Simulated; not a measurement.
# Cs, PBE: a self-consistent calculation at fixed positions

Program: an electronic-structure code (development build), plane waves with its own PAW datasets. The cell matches entry 9011011 of the Crystallography Open Database, at 0.970 times its volume per atom.

## Input

Lengths are in Å, energies in eV and positions fractional. Keys for the starting density, mixing and convergence are left out.

```yaml
crystal:
  lattice:
    - [-3.00269865, 3.00269865, 3.00269865]
    - [3.00269865, -3.00269865, 3.00269865]
    - [3.00269865, 3.00269865, -3.00269865]
  atoms:
    - { symbol: Cs, position: [0.0, 0.0, 0.0] }
kpoints:
  mp_grid: { grid: [4, 4, 4], shift: [0.5, 0.5, 0.5] }
magnetization:
  spin_polarized: true
scf:
  occupations: { method: methfessel_paxton, width: 0.0793 }
hamiltonian:
  pseudopotentials: { kind: paw }
  xc: pbe
basis:
  ecutwfc: 420
```

## Result

- Free energy: -5670.7580 eV per cell, -5670.7580 eV per atom (its zero depends on the PAW datasets)
- Energy extrapolated to zero smearing: -5670.7570 eV per cell
- Valence electrons: 9
- k-points at the start of the run: 6
- Spin: collinear
- Total spin moment of the cell: about -0.2 μB

Electrons near each atom are the smooth valence density's integral over a sphere (radii in Å: Cs 1.40). The spheres may overlap, only waves up to 11 Å⁻¹ are summed, and the values aren't ionic charges. The spin moments are the program's own, from other spheres that don't overlap.

| Atom | Electrons | Spin moment, μB |
|---|---|---|
| Cs 1 | 6.66 | -0.08 |

Long-wave Fourier components of the smooth valence density, as its integral over the cell times exp(-iG·r), in electrons:

| h k l | d, Å | Re | Im |
|---|---|---|---|
| 0 0 1 | 4.247 | 4.92 | 0.00 |
| 0 1 0 | 4.247 | 4.92 | 0.00 |
| 0 1 -1 | 4.247 | 4.92 | 0.00 |
| 1 0 0 | 4.247 | 4.92 | 0.00 |
| 1 0 -1 | 4.247 | 4.92 | 0.00 |
| 1 -1 0 | 4.247 | 4.92 | 0.00 |
| 1 1 -1 | 3.003 | 3.02 | 0.00 |
| 1 -1 1 | 3.003 | 3.02 | 0.00 |
| 1 -1 -1 | 3.003 | 3.02 | 0.00 |
| 0 1 1 | 2.452 | 1.77 | 0.00 |
| 0 1 -2 | 2.452 | 1.77 | 0.00 |
| 0 2 -1 | 2.452 | 1.77 | 0.00 |
| 1 0 1 | 2.452 | 1.77 | 0.00 |
| 1 0 -2 | 2.452 | 1.77 | 0.00 |

This state isn't known to be the ground state.
